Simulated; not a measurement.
# Ni3B, r2SCAN: a self-consistent calculation at fixed positions

Program: an electronic-structure code (development build), plane waves with its own PAW datasets. The cell is a known structure type with other elements put in, at an estimated volume. It was generated, and needn't be a real material.

## Input

Lengths are in Å, energies in eV and positions fractional. Keys for the starting density, mixing and convergence are left out.

```yaml
crystal:
  lattice:
    - [3.312544, 0.0, 0.0]
    - [0.0, 3.312544, 0.0]
    - [0.0, 0.0, 3.312544]
  atoms:
    - { symbol: Ni, position: [0.0, 0.5, 0.5] }
    - { symbol: Ni, position: [0.5, 0.0, 0.5] }
    - { symbol: Ni, position: [0.5, 0.5, 0.0] }
    - { symbol: B, position: [0.0, 0.0, 0.0] }
kpoints:
  mp_grid: { grid: [5, 5, 5], shift: [0.5, 0.5, 0.5] }
magnetization:
  spin_polarized: false
scf:
  occupations: { method: fermi_dirac, width: 0.0706 }
  lower_state_search: "off"
hamiltonian:
  pseudopotentials: { kind: paw }
  xc: r2scan
basis:
  ecutwfc: 500
```

## Result

- Free energy: -17691.9043 eV per cell, -4422.9761 eV per atom (its zero depends on the PAW datasets)
- Energy extrapolated to zero smearing: -17691.8711 eV per cell
- Valence electrons: 57
- k-points at the start of the run: 10
- Spin: not polarised

Electrons near each atom are the smooth valence density's integral over a sphere (radii in Å: Ni 1.38, B 1.15). The spheres may overlap, only waves up to 11 Å⁻¹ are summed, and the values aren't ionic charges.

| Atom | Electrons |
|---|---|
| Ni 1 | 18.26 |
| Ni 2 | 18.26 |
| Ni 3 | 18.26 |
| B 4 | 2.78 |

Long-wave Fourier components of the smooth valence density, as the integral over the cell of the density times exp(-iG·r), in electrons:

| h k l | d, Å | Re | Im |
|---|---|---|---|
| 0 0 1 | 3.312 | -12.8 | 0.00 |
| 0 1 0 | 3.312 | -12.8 | 0.00 |
| 1 0 0 | 3.312 | -12.8 | 0.00 |
| 0 1 1 | 2.342 | -11.1 | 0.00 |
| 0 1 -1 | 2.342 | -11.1 | 0.00 |
| 1 0 1 | 2.342 | -11.1 | 0.00 |
| 1 0 -1 | 2.342 | -11.1 | 0.00 |
| 1 1 0 | 2.342 | -11.1 | 0.00 |
| 1 -1 0 | 2.342 | -11.1 | 0.00 |
| 1 1 1 | 1.913 | 30.5 | 0.00 |
| 1 1 -1 | 1.913 | 30.5 | 0.00 |
| 1 -1 1 | 1.913 | 30.5 | 0.00 |
| 1 -1 -1 | 1.913 | 30.5 | 0.00 |
| 0 0 2 | 1.656 | 26.4 | 0.00 |

This state isn't known to be the ground state. Spin polarisation was switched off, and a magnetic state may lie much lower.
